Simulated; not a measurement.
# Pr3Ga3Mg3, r2SCAN: a self-consistent calculation at fixed positions

Program: an electronic-structure code (development build), plane waves with its own PAW datasets. The cell matches entry 7222784 of the Crystallography Open Database, at 1.045 times its volume per atom.

## Input

Lengths are in Å, energies in eV and positions fractional. Keys for the starting density, mixing and convergence are left out.

```yaml
crystal:
  lattice:
    - [7.59037627, 0.0, 0.0]
    - [-3.79518813, 6.57345462, 0.0]
    - [0.0, 0.0, 4.59847505]
  atoms:
    - { symbol: Pr, position: [0.4232, 0.0, 0.0] }
    - { symbol: Pr, position: [0.5768, 0.5768, 0.0] }
    - { symbol: Pr, position: [0.0, 0.4232, 0.0] }
    - { symbol: Ga, position: [0.0, 0.0, 0.0] }
    - { symbol: Ga, position: [0.3333, 0.6667, 0.5] }
    - { symbol: Ga, position: [0.6667, 0.3333, 0.5] }
    - { symbol: Mg, position: [0.7567, 0.0, 0.5] }
    - { symbol: Mg, position: [0.2433, 0.2433, 0.5] }
    - { symbol: Mg, position: [0.0, 0.7567, 0.5] }
kpoints:
  mp_grid: { grid: [3, 3, 4], shift: [0.0, 0.0, 0.5] }
magnetization:
  spin_polarized: false
scf:
  occupations: { method: fermi_dirac, width: 0.026 }
  lower_state_search: standard
hamiltonian:
  pseudopotentials: { kind: paw }
  xc: r2scan
basis:
  ecutwfc: 500
```

## Result

- Free energy: -37995.6230 eV per cell, -4221.7359 eV per atom (its zero depends on the PAW datasets)
- Energy extrapolated to zero smearing: -37995.5508 eV per cell
- Valence electrons: 108
- k-points at the start of the run: 18 (the crystal's symmetry wasn't imposed)
- Spin: not polarised

Electrons near each atom are the smooth valence density's integral over a sphere (radii in Å: Pr 1.40, Ga 1.40, Mg 1.40). The spheres may overlap, only waves up to 11 Å⁻¹ are summed, and the values aren't ionic charges.

| Atom | Electrons |
|---|---|
| Pr 1 | 10.36 |
| Pr 2 | 10.36 |
| Pr 3 | 10.36 |
| Ga 4 | 12.02 |
| Ga 5 | 12.06 |
| Ga 6 | 12.06 |
| Mg 7 | 8.90 |
| Mg 8 | 8.91 |
| Mg 9 | 8.90 |

Long-wave Fourier components of the smooth valence density, as its integral over the cell times exp(-iG·r), in electrons:

| h k l | d, Å | Re | Im |
|---|---|---|---|
| 1 0 0 | 6.574 | 1.62 | 0.00 |
| 1 -1 0 | 6.574 | 1.61 | 0.00 |
| 0 1 0 | 6.574 | 1.62 | 0.00 |
| 0 0 1 | 4.598 | -10.0 | -0.05 |
| 2 -1 0 | 3.795 | 14.9 | -2.06 |
| 1 1 0 | 3.795 | 14.9 | 2.06 |
| 1 -2 0 | 3.795 | 14.9 | 2.06 |
| 1 0 1 | 3.768 | 6.38 | 0.01 |
| 1 0 -1 | 3.768 | 6.38 | -0.01 |
| 1 -1 1 | 3.768 | 6.39 | 0.01 |
| 1 -1 -1 | 3.768 | 6.39 | -0.01 |
| 0 1 1 | 3.768 | 6.38 | 0.01 |
| 0 1 -1 | 3.768 | 6.38 | -0.01 |
| 2 0 0 | 3.287 | 5.96 | 0.00 |

This state isn't known to be the ground state.
